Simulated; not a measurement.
# AgSm, PBE: a self-consistent calculation at fixed positions

Program: an electronic-structure code (development build), plane waves with its own PAW datasets. The cell is strained, with displaced atoms. It was generated, and needn't be a real material.

## Input

Lengths are in Å, energies in eV and positions fractional. Keys for the starting density, mixing and convergence are left out.

```yaml
crystal:
  lattice:
    - [3.731852, -0.002683, -0.004157]
    - [-0.002683, 3.722871, 0.004392]
    - [-0.004157, 0.004392, 3.732637]
  atoms:
    - { symbol: Ag, position: [0.980491, 0.005054, 0.035943] }
    - { symbol: Sm, position: [0.48325, 0.451883, 0.525535] }
kpoints:
  mp_grid: { grid: [5, 5, 5], shift: [0.5, 0.5, 0.5] }
magnetization:
  spin_polarized: true
scf:
  occupations: { method: gaussian, width: 0.0274 }
hamiltonian:
  pseudopotentials: { kind: paw }
  xc: pbe
basis:
  ecutwfc: 420
```

## Result

- Free energy: -15835.5803 eV per cell, -7917.7901 eV per atom (its zero depends on the PAW datasets)
- Energy extrapolated to zero smearing: -15835.5777 eV per cell
- Valence electrons: 35
- k-points at the start of the run: 63
- Spin: collinear
- Total spin moment of the cell: about 6.0 μB

Electrons near each atom are the smooth valence density's integral over a sphere (radii in Å: Ag 1.40, Sm 1.40). The spheres may overlap, only waves up to 11 Å⁻¹ are summed, and the values aren't ionic charges. The spin moments are the program's own, from other spheres that don't overlap.

| Atom | Electrons | Spin moment, μB |
|---|---|---|
| Ag 1 | 18.09 | 0.04 |
| Sm 2 | 13.75 | 5.69 |

Long-wave Fourier components of the smooth valence density, as its integral over the cell times exp(-iG·r), in electrons:

| h k l | d, Å | Re | Im |
|---|---|---|---|
| 0 0 1 | 3.733 | 3.80 | -1.58 |
| 1 0 0 | 3.732 | 3.98 | 0.67 |
| 0 1 0 | 3.723 | 4.49 | -3.58 |
| 1 0 -1 | 2.642 | 18.1 | 5.89 |
| 0 1 1 | 2.639 | 18.6 | -1.82 |
| 1 -1 0 | 2.638 | 18.7 | 0.25 |
| 1 0 1 | 2.636 | 18.9 | -1.59 |
| 1 1 0 | 2.634 | 18.3 | 4.05 |
| 0 1 -1 | 2.633 | 18.0 | 5.59 |
| 1 -1 -1 | 2.157 | 2.51 | 3.61 |
| 1 1 1 | 2.152 | 3.26 | -2.68 |
| 1 1 -1 | 2.152 | 3.64 | -0.36 |
| 1 -1 1 | 2.151 | 3.51 | 1.43 |
| 0 0 2 | 1.866 | 11.1 | -4.73 |

This state isn't known to be the ground state. An open f shell has many self-consistent states, and a run often ends in a higher one.
